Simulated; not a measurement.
# SeAsO2C3H9, a composed functional: a self-consistent calculation at fixed positions

Program: an electronic-structure code (development build), plane waves with its own PAW datasets. The system is an isolated atom, molecule or cluster in a periodic box.

## Input

Lengths are in Å, energies in eV and positions fractional. Keys for the starting density, mixing and convergence are left out.

```yaml
crystal:
  lattice:
    - [12.303914, 0.0, 0.0]
    - [0.0, 10.401085, 0.0]
    - [0.0, 0.0, 16.508435]
  atoms:
    - { symbol: Se, position: [0.625564793, 0.426794163, 0.418075627] }
    - { symbol: As, position: [0.563563634, 0.520211608, 0.28540808] }
    - { symbol: O, position: [0.546905455, 0.547863723, 0.485364955] }
    - { symbol: C, position: [0.448531836, 0.47975346, 0.511016015] }
    - { symbol: O, position: [0.466118463, 0.392030989, 0.566652105] }
    - { symbol: C, position: [0.495275238, 0.465066805, 0.641301862] }
    - { symbol: C, position: [0.398774111, 0.516947546, 0.695246467] }
    - { symbol: H, position: [0.516917197, 0.404145022, 0.255439611] }
    - { symbol: H, position: [0.668597524, 0.499116802, 0.246997833] }
    - { symbol: H, position: [0.387283593, 0.555282302, 0.529909906] }
    - { symbol: H, position: [0.399807319, 0.433720462, 0.467087308] }
    - { symbol: H, position: [0.537753072, 0.398519607, 0.682469938] }
    - { symbol: H, position: [0.55619719, 0.53671467, 0.63086668] }
    - { symbol: H, position: [0.377244144, 0.607969011, 0.667259206] }
    - { symbol: H, position: [0.419174376, 0.5222926, 0.753002167] }
    - { symbol: H, position: [0.331402476, 0.45137505, 0.675903095] }
kpoints:
  mp_grid: { grid: [1, 1, 1], shift: [0.0, 0.0, 0.0] }
magnetization:
  spin_polarized: false
scf:
  occupations: { method: fermi_dirac }
  lower_state_search: "off"
hamiltonian:
  pseudopotentials: { kind: paw }
  xc: { exchange: { b88: 0.54, pbe: 0.46 }, correlation: pbe }
basis:
  ecutwfc: 420
```

## Result

- Free energy: -12367.6913 eV per cell, -772.9807 eV per atom (its zero depends on the PAW datasets)
- Energy extrapolated to zero smearing: -12367.6913 eV per cell
- Valence electrons: 64
- k-points at the start of the run: 1
- Spin: not polarised

Electrons near each atom are the smooth valence density's integral over a sphere (radii in Å: Se 1.40, As 1.40, O 0.95, C 1.06, H 0.66). The spheres may overlap, only waves up to 11 Å⁻¹ are summed, and the values aren't ionic charges.

| Atom | Electrons |
|---|---|
| Se 1 | 14.97 |
| As 2 | 14.42 |
| O 3 | 5.70 |
| C 4 | 5.18 |
| O 5 | 6.02 |
| C 6 | 4.59 |
| C 7 | 4.66 |
| H 8 | 0.77 |
| H 9 | 0.74 |
| H 10 | 0.85 |
| H 11 | 0.94 |
| H 12 | 0.88 |
| H 13 | 0.91 |
| H 14 | 0.89 |
| H 15 | 1.01 |
| H 16 | 0.84 |

Long-wave Fourier components of the smooth valence density, as its integral over the cell times exp(-iG·r), in electrons:

| h k l | d, Å | Re | Im |
|---|---|---|---|
| 0 0 1 | 16.508 | -40.1 | -10.9 |
| 1 0 0 | 12.304 | -53.3 | 11.9 |
| 0 1 0 | 10.401 | -57.2 | -8.35 |
| 1 0 1 | 9.865 | 49.2 | 0.66 |
| 1 0 -1 | 9.865 | 17.2 | -16.2 |
| 0 1 1 | 8.800 | 34.9 | 18.4 |
| 0 1 -1 | 8.800 | 35.5 | -2.54 |
| 0 0 2 | 8.254 | 1.95 | 6.15 |
| 1 1 0 | 7.943 | 50.8 | -4.34 |
| 1 -1 0 | 7.943 | 44.6 | -17.2 |
| 1 1 1 | 7.158 | -47.1 | -8.86 |
| 1 1 -1 | 7.158 | -16.6 | 10.4 |
| 1 -1 1 | 7.158 | -40.5 | 6.19 |
| 1 -1 -1 | 7.158 | -12.6 | 19.8 |

This state isn't known to be the ground state.
